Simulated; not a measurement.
# BaTiO3, PBE: a self-consistent calculation at fixed positions

Program: an electronic-structure code (development build), plane waves with its own PAW datasets. The cell is disordered. It was generated, and needn't be a real material.

## Input

Lengths are in Å, energies in eV and positions fractional. Keys for the starting density, mixing and convergence are left out.

```yaml
crystal:
  lattice:
    - [4.050495, -0.345185, -1.143051]
    - [-0.717734, 4.429361, 0.222011]
    - [-0.369812, -0.082684, 3.826866]
  atoms:
    - { symbol: Ba, position: [0.964611, 0.420016, 0.447722] }
    - { symbol: Ti, position: [0.467606, 0.814835, 0.135122] }
    - { symbol: O, position: [0.757394, 0.736164, 0.806209] }
    - { symbol: O, position: [0.523193, 0.263622, 0.753981] }
    - { symbol: O, position: [0.078706, 0.940772, 0.679802] }
kpoints:
  mp_grid: { grid: [5, 4, 5], shift: [0.0, 0.0, 0.5] }
magnetization:
  spin_polarized: false
scf:
  occupations: { method: methfessel_paxton, width: 0.0203 }
  lower_state_search: "off"
hamiltonian:
  pseudopotentials: { kind: paw }
  xc: pbe
basis:
  ecutwfc: 420
```

## Result

- Free energy: -10146.7727 eV per cell, -2029.3545 eV per atom (its zero depends on the PAW datasets)
- Energy extrapolated to zero smearing: -10146.7727 eV per cell
- Valence electrons: 40
- k-points at the start of the run: 51
- Spin: not polarised

Electrons near each atom are the smooth valence density's integral over a sphere (radii in Å: Ba 1.40, Ti 1.40, O 0.95). The spheres may overlap, only waves up to 11 Å⁻¹ are summed, and the values aren't ionic charges.

| Atom | Electrons |
|---|---|
| Ba 1 | 7.71 |
| Ti 2 | 10.85 |
| O 3 | 5.59 |
| O 4 | 5.54 |
| O 5 | 5.62 |

Long-wave Fourier components of the smooth valence density, as its integral over the cell times exp(-iG·r), in electrons:

| h k l | d, Å | Re | Im |
|---|---|---|---|
| 0 1 0 | 4.348 | 2.42 | 7.29 |
| 1 0 0 | 3.816 | -3.85 | 2.77 |
| 0 0 1 | 3.583 | 0.84 | 6.28 |
| 1 -1 0 | 3.304 | -1.17 | -1.32 |
| 1 0 -1 | 3.265 | -6.70 | -2.88 |
| 1 -1 -1 | 2.849 | -11.9 | -6.05 |
| 0 1 -1 | 2.836 | -0.68 | 4.76 |
| 0 1 1 | 2.699 | 5.41 | 7.55 |
| 1 1 0 | 2.569 | -2.24 | -4.57 |
| 1 1 -1 | 2.424 | 5.66 | -4.58 |
| 1 0 1 | 2.240 | -9.33 | 3.81 |
| 0 2 0 | 2.174 | -7.05 | 7.20 |
| 1 -1 1 | 2.153 | 8.70 | 10.9 |
| 1 -2 0 | 2.130 | 7.30 | -2.35 |

This state isn't known to be the ground state.
